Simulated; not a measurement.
# In2Lu3N2Sc3, r2SCAN: a self-consistent calculation at fixed positions

Program: an electronic-structure code (development build), plane waves with its own PAW datasets. The cell is a stack of two films. It was generated, and needn't be a real material.

## Input

Lengths are in Å, energies in eV and positions fractional. Keys for the starting density, mixing and convergence are left out.

```yaml
crystal:
  lattice:
    - [4.493004, -0.045461, -0.038692]
    - [-0.045461, 4.548504, 0.120269]
    - [-0.082974, 0.257913, 9.947071]
  atoms:
    - { symbol: In, position: [0.465254, 0.082694, 0.367607] }
    - { symbol: Lu, position: [0.468901, 0.548681, 0.132548] }
    - { symbol: Lu, position: [0.992055, 0.053566, 0.121671] }
    - { symbol: Lu, position: [0.002451, 0.524315, 0.376] }
    - { symbol: "N", position: [0.965641, 0.534287, 0.138437] }
    - { symbol: In, position: [0.292923, 0.346223, 0.641116] }
    - { symbol: "N", position: [0.732887, 0.81357, 0.871804] }
    - { symbol: Sc, position: [0.733805, 0.323037, 0.856759] }
    - { symbol: Sc, position: [0.814867, 0.811553, 0.635464] }
    - { symbol: Sc, position: [0.294949, 0.839342, 0.872109] }
kpoints:
  mp_grid: { grid: [4, 4, 2], shift: [0.0, 0.5, 0.5] }
magnetization:
  spin_polarized: false
scf:
  occupations: { method: fermi_dirac, width: 0.0842 }
  lower_state_search: "off"
hamiltonian:
  pseudopotentials: { kind: paw }
  xc: r2scan
basis:
  ecutwfc: 500
```

## Result

- Free energy: -62653.0896 eV per cell, -6265.3090 eV per atom (its zero depends on the PAW datasets)
- Energy extrapolated to zero smearing: -62653.0339 eV per cell
- Valence electrons: 144
- k-points at the start of the run: 16
- Spin: not polarised

Electrons near each atom are the smooth valence density's integral over a sphere (radii in Å: In 1.40, Lu 1.40, N 1.02, Sc 1.40). The spheres may overlap, only waves up to 11 Å⁻¹ are summed, and the values aren't ionic charges.

| Atom | Electrons |
|---|---|
| In 1 | 11.62 |
| Lu 2 | 23.12 |
| Lu 3 | 23.05 |
| Lu 4 | 22.90 |
| N 5 | 4.96 |
| In 6 | 11.62 |
| N 7 | 4.87 |
| Sc 8 | 9.62 |
| Sc 9 | 9.42 |
| Sc 10 | 9.82 |

Long-wave Fourier components of the smooth valence density, as its integral over the cell times exp(-iG·r), in electrons:

| h k l | d, Å | Re | Im |
|---|---|---|---|
| 0 0 1 | 9.936 | 13.6 | -27.6 |
| 0 0 2 | 4.968 | -8.37 | -12.4 |
| 0 1 0 | 4.543 | -16.3 | 1.32 |
| 1 0 0 | 4.492 | 12.2 | -2.25 |
| 0 1 1 | 4.216 | 7.81 | 15.4 |
| 1 0 -1 | 4.118 | -1.72 | 15.6 |
| 1 0 1 | 4.068 | -12.0 | -7.90 |
| 0 1 -1 | 4.053 | 12.1 | -7.39 |
| 0 1 2 | 3.443 | 1.16 | -1.60 |
| 1 0 -2 | 3.359 | 8.33 | -2.83 |
| 0 0 3 | 3.312 | -11.6 | -26.9 |
| 1 0 2 | 3.305 | -2.00 | 2.22 |
| 0 1 -2 | 3.269 | 5.31 | 3.87 |
| 1 -1 0 | 3.226 | 10.6 | 4.84 |

This state isn't known to be the ground state.
